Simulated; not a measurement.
# CdCl2LuB2Co3, PBE: a self-consistent calculation at fixed positions

Program: an electronic-structure code (development build), plane waves with its own PAW datasets. The cell is a stack of two films. It was generated, and needn't be a real material.

## Input

Lengths are in Å, energies in eV and positions fractional. Keys for the starting density, mixing and convergence are left out.

```yaml
crystal:
  lattice:
    - [5.643501, -0.004605, 0.001549]
    - [-0.602765, 3.380937, 0.001393]
    - [0.002236, 0.003755, 8.143099]
  atoms:
    - { symbol: Cd, position: [0.225441, 0.299419, 0.073895] }
    - { symbol: Cl, position: [0.017591, 0.15609, 0.421538] }
    - { symbol: Cl, position: [0.451072, 0.918547, 0.179512] }
    - { symbol: Lu, position: [0.209178, 0.638622, 0.616495] }
    - { symbol: B, position: [0.689642, 0.702475, 0.756617] }
    - { symbol: B, position: [0.190206, 0.664877, 0.889258] }
    - { symbol: Co, position: [0.977426, 0.202116, 0.834316] }
    - { symbol: Co, position: [0.401009, 0.178162, 0.828603] }
    - { symbol: Co, position: [0.648447, 0.152287, 0.612387] }
kpoints:
  mp_grid: { grid: [3, 5, 3], shift: [0.0, 0.5, 0.0] }
magnetization:
  spin_polarized: false
scf:
  occupations: { method: fermi_dirac }
  lower_state_search: "off"
hamiltonian:
  pseudopotentials: { kind: paw }
  xc: pbe
basis:
  ecutwfc: 420
```

## Result

- Free energy: -40833.9716 eV per cell, -4537.1080 eV per atom (its zero depends on the PAW datasets)
- Energy extrapolated to zero smearing: -40833.8621 eV per cell
- Valence electrons: 116
- k-points at the start of the run: 23
- Spin: not polarised

Electrons near each atom are the smooth valence density's integral over a sphere (radii in Å: Cd 1.40, Cl 1.28, Lu 1.40, B 1.15, Co 1.39). The spheres may overlap, only waves up to 11 Å⁻¹ are summed, and the values aren't ionic charges.

| Atom | Electrons |
|---|---|
| Cd 1 | 19.44 |
| Cl 2 | 6.32 |
| Cl 3 | 6.42 |
| Lu 4 | 23.28 |
| B 5 | 2.60 |
| B 6 | 3.30 |
| Co 7 | 17.12 |
| Co 8 | 17.27 |
| Co 9 | 16.78 |

Long-wave Fourier components of the smooth valence density, as its integral over the cell times exp(-iG·r), in electrons:

| h k l | d, Å | Re | Im |
|---|---|---|---|
| 0 0 1 | 8.143 | 2.22 | 41.8 |
| 1 0 0 | 5.555 | 1.99 | -35.2 |
| 1 0 1 | 4.590 | 2.64 | -12.8 |
| 1 0 -1 | 4.588 | -1.29 | -13.8 |
| 0 0 2 | 4.072 | -3.22 | -19.8 |
| 0 1 0 | 3.380 | 5.71 | -33.7 |
| 1 0 2 | 3.285 | -7.15 | 4.31 |
| 1 0 -2 | 3.283 | 17.9 | -17.1 |
| 1 -1 0 | 3.144 | -13.6 | 17.5 |
| 0 1 1 | 3.123 | 13.4 | -18.4 |
| 0 1 -1 | 3.121 | -8.28 | -23.5 |
| 1 -1 -1 | 2.934 | 29.3 | 16.4 |
| 1 -1 1 | 2.933 | 28.8 | -19.0 |
| 2 0 0 | 2.777 | -10.6 | -9.25 |

This state isn't known to be the ground state.
